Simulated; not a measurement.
# K4OBr2, a composed functional: a self-consistent calculation at fixed positions

Program: an electronic-structure code (development build), plane waves with its own PAW datasets. The cell is strained, with displaced atoms. It was generated, and needn't be a real material.

## Input

Lengths are in Å, energies in eV and positions fractional. Keys for the starting density, mixing and convergence are left out.

```yaml
crystal:
  lattice:
    - [-0.18011, 5.126197, -0.120951]
    - [5.15411, -0.18011, 0.059413]
    - [2.391575, 2.667306, -8.436275]
  atoms:
    - { symbol: K, position: [0.528391, 0.016478, 0.004587] }
    - { symbol: K, position: [0.995475, 0.479588, 0.999811] }
    - { symbol: K, position: [0.192018, 0.194528, 0.660743] }
    - { symbol: K, position: [0.862248, 0.859513, 0.3193] }
    - { symbol: O, position: [0.002816, 0.004636, 0.962038] }
    - { symbol: Br, position: [0.389519, 0.366642, 0.292452] }
    - { symbol: Br, position: [0.657177, 0.651554, 0.702947] }
kpoints:
  mp_grid: { grid: [4, 4, 2], shift: [0.5, 0.0, 0.0] }
magnetization:
  spin_polarized: false
scf:
  occupations: { method: gaussian, width: 0.0744 }
  lower_state_search: "off"
hamiltonian:
  pseudopotentials: { kind: paw }
  xc:
    exchange: { pbe: { weight: 1.0, kappa: 0.972, mu: 0.1092 } }
    correlation: lda
basis:
  ecutwfc: 420
```

## Result

- Free energy: -12216.8466 eV per cell, -1745.2638 eV per atom (its zero depends on the PAW datasets)
- Energy extrapolated to zero smearing: -12216.8466 eV per cell
- Valence electrons: 56
- k-points at the start of the run: 16
- Spin: not polarised

Electrons near each atom are the smooth valence density's integral over a sphere (radii in Å: K 1.40, O 0.95, Br 1.40). The spheres may overlap, only waves up to 11 Å⁻¹ are summed, and the values aren't ionic charges.

| Atom | Electrons |
|---|---|
| K 1 | 7.93 |
| K 2 | 7.90 |
| K 3 | 7.86 |
| K 4 | 7.82 |
| O 5 | 5.56 |
| Br 6 | 6.11 |
| Br 7 | 6.10 |

Long-wave Fourier components of the smooth valence density, as its integral over the cell times exp(-iG·r), in electrons:

| h k l | d, Å | Re | Im |
|---|---|---|---|
| 0 0 1 | 8.397 | 11.0 | 0.80 |
| 1 0 1 | 4.954 | 7.48 | 2.89 |
| 0 1 0 | 4.947 | 6.16 | -2.57 |
| 0 1 1 | 4.890 | 7.02 | -1.08 |
| 1 0 0 | 4.830 | 6.06 | 1.10 |
| 0 0 2 | 4.199 | 3.23 | 1.03 |
| 1 0 2 | 3.864 | 1.04 | 3.58 |
| 0 1 -1 | 3.827 | 1.26 | -0.39 |
| 1 -1 0 | 3.759 | 13.6 | 0.31 |
| 0 1 2 | 3.750 | 0.63 | 0.88 |
| 1 0 -1 | 3.692 | 0.84 | 1.27 |
| 1 1 1 | 3.507 | 12.3 | -2.73 |
| 1 -1 1 | 3.494 | -14.6 | 2.23 |
| 1 -1 -1 | 3.370 | -13.0 | 0.15 |

This state isn't known to be the ground state.
